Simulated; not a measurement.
# In2Pr2Ag4, PBE: a self-consistent calculation at fixed positions

Program: an electronic-structure code (development build), plane waves with its own PAW datasets. The cell matches entry 1509648 of the Crystallography Open Database, at 1.037 times its volume per atom.

## Input

Lengths are in Å, energies in eV and positions fractional. Keys for the starting density, mixing and convergence are left out.

```yaml
crystal:
  lattice:
    - [3.58086245, 3.58086245, 7.16172489]
    - [7.16172489, 3.58086245, 3.58086245]
    - [3.58086245, 7.16172489, 3.58086245]
  atoms:
    - { symbol: In, position: [0.0, 0.0, 0.0], spin: 0.0 }
    - { symbol: In, position: [0.5, 0.5, 0.5], spin: 0.0 }
    - { symbol: Pr, position: [0.25, 0.25, 0.25], spin: 2.0 }
    - { symbol: Pr, position: [0.75, 0.75, 0.75], spin: -2.0 }
    - { symbol: Ag, position: [0.125, 0.125, 0.125], spin: 0.0 }
    - { symbol: Ag, position: [0.625, 0.625, 0.625], spin: 0.0 }
    - { symbol: Ag, position: [0.375, 0.375, 0.375], spin: 0.0 }
    - { symbol: Ag, position: [0.875, 0.875, 0.875], spin: 0.0 }
kpoints:
  mp_grid: { grid: [4, 4, 4], shift: [0.0, 0.0, 0.0] }
magnetization:
  spin_polarized: true
scf:
  occupations: { method: gaussian, width: 0.034 }
hamiltonian:
  pseudopotentials: { kind: paw }
  xc: pbe
basis:
  ecutwfc: 420
```

## Result

- Free energy: -55429.3992 eV per cell, -6928.6749 eV per atom (its zero depends on the PAW datasets)
- Energy extrapolated to zero smearing: -55429.3975 eV per cell
- Valence electrons: 128
- k-points at the start of the run: 36 (the crystal's symmetry wasn't imposed)
- Spin: collinear
- Total spin moment of the cell: about 0.0 μB

Electrons near each atom are the smooth valence density's integral over a sphere (radii in Å: In 1.40, Pr 1.40, Ag 1.40). The spheres may overlap, only waves up to 11 Å⁻¹ are summed, and the values aren't ionic charges. The spin moments are the program's own, from other spheres that don't overlap.

| Atom | Electrons | Spin moment, μB |
|---|---|---|
| In 1 | 11.42 | 0.00 |
| In 2 | 11.42 | 0.00 |
| Pr 3 | 10.44 | 2.15 |
| Pr 4 | 10.44 | -2.15 |
| Ag 5 | 18.08 | -0.01 |
| Ag 6 | 18.08 | 0.01 |
| Ag 7 | 18.08 | -0.01 |
| Ag 8 | 18.08 | 0.01 |

Long-wave Fourier components of the smooth valence density, as its integral over the cell times exp(-iG·r), in electrons:

| h k l | d, Å | Re | Im |
|---|---|---|---|
| 2 2 2 | 4.135 | 3.01 | 0.00 |
| 0 1 1 | 4.135 | 3.01 | 0.00 |
| 1 0 1 | 4.135 | 3.02 | 0.00 |
| 1 1 0 | 4.135 | 3.02 | 0.00 |
| 1 1 2 | 3.581 | -25.2 | 0.00 |
| 2 1 1 | 3.581 | -25.2 | 0.00 |
| 1 2 1 | 3.581 | -25.2 | 0.00 |
| 2 3 3 | 2.532 | 65.0 | 0.00 |
| 3 2 3 | 2.532 | 65.0 | 0.00 |
| 3 3 2 | 2.532 | 65.0 | 0.00 |
| 1 0 -1 | 2.532 | 65.0 | 0.00 |
| 0 1 -1 | 2.532 | 64.9 | 0.00 |
| 1 -1 0 | 2.532 | 65.0 | 0.00 |
| 3 3 4 | 2.159 | 4.39 | 0.00 |

This state isn't known to be the ground state. An open f shell has many self-consistent states, and a run often ends in a higher one.
